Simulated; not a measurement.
# NiMn2Si2, PBE: a self-consistent calculation at fixed positions

Program: an electronic-structure code (development build), plane waves with its own PAW datasets. The cell is a known structure type with other elements put in, then strained and with its atoms displaced. It was generated, and needn't be a real material.

## Input

Lengths are in Å, energies in eV and positions fractional. Keys for the starting density, mixing and convergence are left out.

```yaml
crystal:
  lattice:
    - [0.089004, 3.845243, -0.001862]
    - [3.724615, 0.089004, -0.110472]
    - [2.05182, 1.969567, -4.951678]
  atoms:
    - { symbol: Ni, position: [0.999753, 0.995126, 0.012947] }
    - { symbol: Mn, position: [0.746667, 0.247655, 0.500485] }
    - { symbol: Mn, position: [0.255919, 0.756499, 0.505442] }
    - { symbol: Si, position: [0.384589, 0.36525, 0.247763] }
    - { symbol: Si, position: [0.617318, 0.6236, 0.762318] }
kpoints:
  mp_grid: { grid: [5, 5, 4], shift: [0.0, 0.5, 0.0] }
magnetization:
  spin_polarized: false
scf:
  occupations: { method: fermi_dirac }
  lower_state_search: "off"
hamiltonian:
  pseudopotentials: { kind: paw }
  xc: pbe
basis:
  ecutwfc: 420
```

## Result

- Free energy: -14907.5789 eV per cell, -2981.5158 eV per atom (its zero depends on the PAW datasets)
- Energy extrapolated to zero smearing: -14907.4265 eV per cell
- Valence electrons: 56
- k-points at the start of the run: 51
- Spin: not polarised

Electrons near each atom are the smooth valence density's integral over a sphere (radii in Å: Ni 1.38, Mn 1.40, Si 1.40). The spheres may overlap, only waves up to 11 Å⁻¹ are summed, and the values aren't ionic charges.

| Atom | Electrons |
|---|---|
| Ni 1 | 17.13 |
| Mn 2 | 15.07 |
| Mn 3 | 15.09 |
| Si 4 | 3.99 |
| Si 5 | 3.93 |

Long-wave Fourier components of the smooth valence density, as its integral over the cell times exp(-iG·r), in electrons:

| h k l | d, Å | Re | Im |
|---|---|---|---|
| 0 0 1 | 4.889 | -9.69 | -0.83 |
| 1 0 0 | 3.577 | 11.5 | 0.04 |
| 1 0 1 | 3.575 | 13.3 | -1.11 |
| 0 1 1 | 3.545 | 11.1 | -0.72 |
| 0 1 0 | 3.408 | 13.0 | 0.36 |
| 1 1 1 | 2.736 | -4.96 | 0.14 |
| 1 -1 0 | 2.611 | -4.96 | -0.53 |
| 0 1 2 | 2.526 | 14.2 | -1.70 |
| 1 0 -1 | 2.487 | 13.3 | 1.04 |
| 1 0 2 | 2.484 | 11.8 | -1.98 |
| 0 0 2 | 2.445 | 29.0 | -2.58 |
| 1 1 2 | 2.433 | 29.8 | -2.62 |
| 0 1 -1 | 2.382 | 12.3 | 1.39 |
| 1 1 0 | 2.345 | 29.0 | 0.01 |

This state isn't known to be the ground state.
